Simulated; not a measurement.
# Br2O2Sc2, a composed functional: a self-consistent calculation at fixed positions

Program: an electronic-structure code (development build), plane waves with its own PAW datasets. The cell matches entry 2206575 of the Crystallography Open Database, at 1.011 times its volume per atom.

## Input

Lengths are in Å, energies in eV and positions fractional. Keys for the starting density, mixing and convergence are left out.

```yaml
crystal:
  lattice:
    - [3.562991, 0.0, 0.0]
    - [0.0, 3.968212, 0.0]
    - [0.0, 0.0, 8.730607]
  atoms:
    - { symbol: Br, position: [0.25, 0.25, 0.16758] }
    - { symbol: Br, position: [0.75, 0.75, 0.83242] }
    - { symbol: O, position: [0.75, 0.75, 0.4679] }
    - { symbol: O, position: [0.25, 0.25, 0.5321] }
    - { symbol: Sc, position: [0.75, 0.25, 0.39341] }
    - { symbol: Sc, position: [0.25, 0.75, 0.60659] }
kpoints:
  mp_grid: { grid: [3, 3, 1], shift: [0, 0, 0] }
magnetization:
  spin_polarized: false
scf:
  occupations: { method: fermi_dirac }
hamiltonian:
  pseudopotentials: { kind: paw }
  xc:
    exchange: pbe
    correlation: pbe
    exx: [{ coeff: 0.248, omega: 1.129 }, { coeff: 0.128 }]
basis:
  ecutwfc: 420
```

## Result

The hybrid ran on the mesh above. Its free energy and density were then corrected to a 5×5×2 mesh, by adding the change that a PBE run showed between the two meshes.

- Free energy: -10988.2697 eV per cell, -1831.3783 eV per atom (its zero depends on the PAW datasets)
- Valence electrons: 48
- k-points at the start of the run: 4
- Spin: not polarised

Electrons near each atom are the smooth valence density's integral over a sphere (radii in Å: Br 1.40, O 0.95, Sc 1.40). The spheres may overlap, only waves up to 11 Å⁻¹ are summed, and the values aren't ionic charges.

| Atom | Electrons |
|---|---|
| Br 1 | 6.14 |
| Br 2 | 6.14 |
| O 3 | 5.78 |
| O 4 | 5.78 |
| Sc 5 | 9.79 |
| Sc 6 | 9.79 |

Long-wave Fourier components of the smooth valence density, as the integral over the cell of the density times exp(-iG·r), in electrons:

| h k l | d, Å | Re | Im |
|---|---|---|---|
| 0 0 1 | 8.731 | -20.8 | 0.00 |
| 0 0 2 | 4.365 | 8.71 | 0.00 |
| 0 1 1 | 3.613 | -13.5 | 0.00 |
| 0 1 -1 | 3.613 | 13.5 | 0.00 |
| 1 0 1 | 3.299 | 4.27 | 0.00 |
| 1 0 -1 | 3.299 | -4.27 | 0.00 |
| 0 1 2 | 2.936 | 3.82 | 0.00 |
| 0 1 -2 | 2.936 | -3.82 | 0.00 |
| 0 0 3 | 2.910 | -7.70 | 0.00 |
| 1 0 2 | 2.760 | -18.8 | 0.00 |
| 1 0 -2 | 2.760 | 18.8 | 0.00 |
| 1 1 0 | 2.651 | -1.55 | 0.00 |
| 1 -1 0 | 2.651 | 1.55 | 0.00 |
| 1 1 1 | 2.537 | -2.40 | 0.00 |

This state isn't known to be the ground state.
